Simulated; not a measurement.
# Al, a composed functional: a self-consistent calculation at fixed positions

Program: an electronic-structure code (development build), plane waves with its own PAW datasets. The cell is a known structure type with other elements put in, then strained and with its atoms displaced. It was generated, and needn't be a real material.

## Input

Lengths are in Å, energies in eV and positions fractional. Keys for the starting density, mixing and convergence are left out.

```yaml
crystal:
  lattice:
    - [-1.516247, 1.527469, 1.581683]
    - [1.489605, -1.458889, 1.48646]
    - [1.566678, 1.50932, -1.513102]
  atoms:
    - { symbol: Al, position: [0.907405, 0.034545, 0.002054] }
kpoints:
  mp_grid: { grid: [5, 6, 5], shift: [0, 0, 0] }
magnetization:
  spin_polarized: false
scf:
  occupations: { method: fermi_dirac }
hamiltonian:
  pseudopotentials: { kind: paw }
  xc:
    exchange: hjs_pbesol
    correlation: pbesol
    exx: { coeff: 0.285, omega: 0.198 }
basis:
  ecutwfc: 420
```

## Result

The hybrid ran on the mesh above. Its free energy and density were then corrected to a 8×8×8 mesh, by adding the change that a PBEsol run showed between the two meshes.

- Free energy: -529.1540 eV per cell, -529.1540 eV per atom (its zero depends on the PAW datasets)
- Valence electrons: 3
- k-points at the start of the run: 76
- Spin: not polarised

Electrons near each atom are the smooth valence density's integral over a sphere (radii in Å: Al 1.40). The spheres may overlap, only waves up to 11 Å⁻¹ are summed, and the values aren't ionic charges.

| Atom | Electrons |
|---|---|
| Al 1 | 2.42 |

Long-wave Fourier components of the smooth valence density, as its integral over the cell times exp(-iG·r), in electrons:

| h k l | d, Å | Re | Im |
|---|---|---|---|
| 1 0 0 | 2.207 | -0.05 | -0.03 |
| 0 0 1 | 2.189 | -0.07 | 0.00 |
| 1 0 -1 | 2.184 | -0.06 | -0.04 |
| 0 1 0 | 2.144 | -0.11 | 0.02 |
| 1 -1 0 | 2.117 | -0.09 | -0.09 |
| 0 1 -1 | 2.109 | -0.12 | 0.03 |
| 1 1 -1 | 1.533 | -0.11 | -0.04 |
| 1 -1 -1 | 1.527 | -0.08 | -0.09 |
| 1 -1 1 | 1.517 | -0.08 | -0.08 |
| 1 0 1 | 1.272 | -0.04 | -0.03 |
| 2 0 -1 | 1.269 | -0.02 | -0.04 |
| 1 1 0 | 1.267 | -0.05 | -0.02 |
| 0 1 1 | 1.262 | -0.05 | 0.01 |
| 1 0 -2 | 1.259 | -0.04 | -0.03 |

This state isn't known to be the ground state.
